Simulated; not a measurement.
# Cr2Se2, PBE: a self-consistent calculation at fixed positions

Program: an electronic-structure code (development build), plane waves with its own PAW datasets. The cell is a known structure type with other elements put in, at an estimated volume. It was generated, and needn't be a real material.

## Input

Lengths are in Å, energies in eV and positions fractional. Keys for the starting density, mixing and convergence are left out.

```yaml
crystal:
  lattice:
    - [0.0, 5.78841, 5.78841]
    - [2.894205, 0.0, 2.894205]
    - [2.894205, 2.894205, 0.0]
  atoms:
    - { symbol: Cr, position: [0.0, 0.0, 0.0], spin: 1.73, spin_axis: [0.0, 0.0, 1.0] }
    - { symbol: Se, position: [0.125, 0.25, 0.25] }
    - { symbol: Cr, position: [0.5, 0.0, 0.0], spin: 1.73, spin_axis: [0.86603, 0.0, -0.5] }
    - { symbol: Se, position: [0.625, 0.25, 0.25] }
kpoints:
  mp_grid: { grid: [3, 5, 5], shift: [0.5, 0.0, 0.0] }
magnetization:
  noncollinear: true
  spin_orbit: false
scf:
  occupations: { method: fermi_dirac }
hamiltonian:
  pseudopotentials: { kind: paw }
  xc: pbe
basis:
  ecutwfc: 420
```

## Result

The moments were held by a constraint that the input above leaves out: spin_locking {"lock_directions": true}.

- Free energy: -17694.2431 eV per cell, -4423.5608 eV per atom (its zero depends on the PAW datasets)
- Energy extrapolated to zero smearing: -17694.1801 eV per cell
- Valence electrons: 60
- k-points at the start of the run: 24
- Spin: spinor wavefunctions
- Total spin moment of the cell: about (3.2, 0.0, 1.9) μB

Electrons near each atom are the smooth valence density's integral over a sphere (radii in Å: Cr 1.40, Se 1.40). The spheres may overlap, only waves up to 11 Å⁻¹ are summed, and the values aren't ionic charges. The spin moments are the program's own, under a smooth weight round each atom that overlaps its neighbours', so an atom can show some of a neighbour's spin and they needn't add up to the total.

| Atom | Electrons | Spin moment (x, y, z), μB |
|---|---|---|
| Cr 1 | 13.08 | 0.01, 0.00, 3.16 |
| Se 2 | 15.16 | 0.00, 0.00, -0.02 |
| Cr 3 | 13.08 | 2.74, 0.00, -1.57 |
| Se 4 | 15.16 | -0.02, 0.00, 0.01 |

Long-wave Fourier components of the smooth valence density, as the integral over the cell of the density times exp(-iG·r), in electrons:

| h k l | d, Å | Re | Im |
|---|---|---|---|
| 0 0 1 | 3.342 | 19.9 | -23.3 |
| 0 1 0 | 3.342 | 19.9 | -23.3 |
| 2 0 0 | 3.342 | 19.9 | -23.3 |
| 2 1 1 | 3.342 | 19.9 | 23.3 |
| 0 1 1 | 2.894 | -2.95 | 0.02 |
| 2 0 1 | 2.894 | -2.95 | -0.02 |
| 2 1 0 | 2.894 | -2.95 | -0.02 |
| 2 2 1 | 2.046 | 29.7 | 0.00 |
| 4 1 1 | 2.046 | 29.6 | 0.00 |
| 0 1 -1 | 2.046 | 29.7 | 0.00 |
| 2 0 -1 | 2.046 | 29.6 | 0.00 |
| 2 1 2 | 2.046 | 29.7 | 0.00 |
| 2 -1 0 | 2.046 | 29.6 | 0.00 |
| 0 1 2 | 1.745 | 11.4 | 13.3 |
